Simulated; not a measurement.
# B16Mo8, a composed functional: a self-consistent calculation at fixed positions

Program: an electronic-structure code (development build), plane waves with its own PAW datasets. The cell is disordered. It was generated, and needn't be a real material.

## Input

Lengths are in Å, energies in eV and positions fractional. Keys for the starting density, mixing and convergence are left out.

```yaml
crystal:
  lattice:
    - [5.234398, -0.71078, -0.019069]
    - [-0.578369, 6.895505, -0.096532]
    - [-0.320799, -0.881863, 6.291427]
  atoms:
    - { symbol: B, position: [0.098123, 0.191838, 0.280886] }
    - { symbol: B, position: [0.215026, 0.487606, 0.199271] }
    - { symbol: B, position: [0.231163, 0.978079, 0.417353] }
    - { symbol: B, position: [0.624119, 0.67947, 0.721604] }
    - { symbol: B, position: [0.384524, 0.229463, 0.513735] }
    - { symbol: B, position: [0.916353, 0.735067, 0.59423] }
    - { symbol: B, position: [0.702141, 0.110887, 0.865017] }
    - { symbol: B, position: [0.78784, 0.886411, 0.911457] }
    - { symbol: B, position: [0.403795, 0.787462, 0.382516] }
    - { symbol: B, position: [0.58224, 0.47356, 0.517149] }
    - { symbol: B, position: [0.437094, 0.38083, 0.002935] }
    - { symbol: B, position: [0.60914, 0.914778, 0.64436] }
    - { symbol: B, position: [0.416689, 0.338094, 0.278939] }
    - { symbol: B, position: [0.309096, 0.836851, 0.755887] }
    - { symbol: B, position: [0.204804, 0.377786, 0.801435] }
    - { symbol: B, position: [0.117573, 0.257976, 0.022585] }
    - { symbol: Mo, position: [0.454292, 0.6992, 0.029507] }
    - { symbol: Mo, position: [0.798762, 0.368411, 0.152398] }
    - { symbol: Mo, position: [0.815697, 0.878851, 0.328469] }
    - { symbol: Mo, position: [0.962815, 0.624219, 0.895278] }
    - { symbol: Mo, position: [0.199938, 0.548036, 0.54352] }
    - { symbol: Mo, position: [0.369498, 0.055445, 0.062935] }
    - { symbol: Mo, position: [0.802059, 0.240661, 0.514985] }
    - { symbol: Mo, position: [0.070291, 0.051677, 0.723485] }
kpoints:
  mp_grid: { grid: [4, 3, 3], shift: [0.5, 0.5, 0.0] }
magnetization:
  spin_polarized: false
scf:
  occupations: { method: fermi_dirac }
  lower_state_search: "off"
hamiltonian:
  pseudopotentials: { kind: paw }
  xc: { exchange: { rpbe: 0.36, b88: 0.64 }, correlation: vwn5 }
basis:
  ecutwfc: 420
```

## Result

- Free energy: -42674.1832 eV per cell, -1778.0910 eV per atom (its zero depends on the PAW datasets)
- Energy extrapolated to zero smearing: -42674.0026 eV per cell
- Valence electrons: 160
- k-points at the start of the run: 18
- Spin: not polarised

Electrons near each atom are the smooth valence density's integral over a sphere (radii in Å: B 1.15, Mo 1.40). The spheres may overlap, only waves up to 11 Å⁻¹ are summed, and the values aren't ionic charges.

| Atom | Electrons |
|---|---|
| B 1 | 3.37 |
| B 2 | 3.55 |
| B 3 | 3.28 |
| B 4 | 3.65 |
| B 5 | 3.33 |
| B 6 | 3.33 |
| B 7 | 3.22 |
| B 8 | 3.42 |
| B 9 | 3.20 |
| B 10 | 3.36 |
| B 11 | 3.59 |
| B 12 | 3.40 |
| B 13 | 3.83 |
| B 14 | 3.34 |
| B 15 | 3.33 |
| B 16 | 3.83 |
| Mo 17 | 13.45 |
| Mo 18 | 13.35 |
| Mo 19 | 13.10 |
| Mo 20 | 13.13 |
| Mo 21 | 13.45 |
| Mo 22 | 13.30 |
| Mo 23 | 13.21 |
| Mo 24 | 13.60 |

Long-wave Fourier components of the smooth valence density, as the integral over the cell of the density times exp(-iG·r), in electrons:

| h k l | d, Å | Re | Im |
|---|---|---|---|
| 0 1 0 | 6.670 | 0.35 | 0.46 |
| 0 0 1 | 6.276 | 4.58 | 0.08 |
| 1 0 0 | 5.144 | 10.5 | 0.49 |
| 0 1 -1 | 4.984 | 5.60 | 5.97 |
| 1 -1 0 | 4.604 | -5.74 | 7.06 |
| 0 1 1 | 4.246 | -8.59 | 8.62 |
| 1 0 -1 | 4.121 | -21.6 | -17.8 |
| 1 0 1 | 3.850 | -2.48 | 7.14 |
| 1 -1 1 | 3.800 | -2.29 | -9.88 |
| 1 1 0 | 3.692 | 2.22 | -3.96 |
| 1 -1 -1 | 3.630 | -3.50 | -15.7 |
| 1 1 -1 | 3.393 | -12.0 | -17.5 |
| 0 2 0 | 3.335 | 1.10 | -6.53 |
| 0 2 -1 | 3.161 | -21.6 | -13.8 |

This state isn't known to be the ground state.
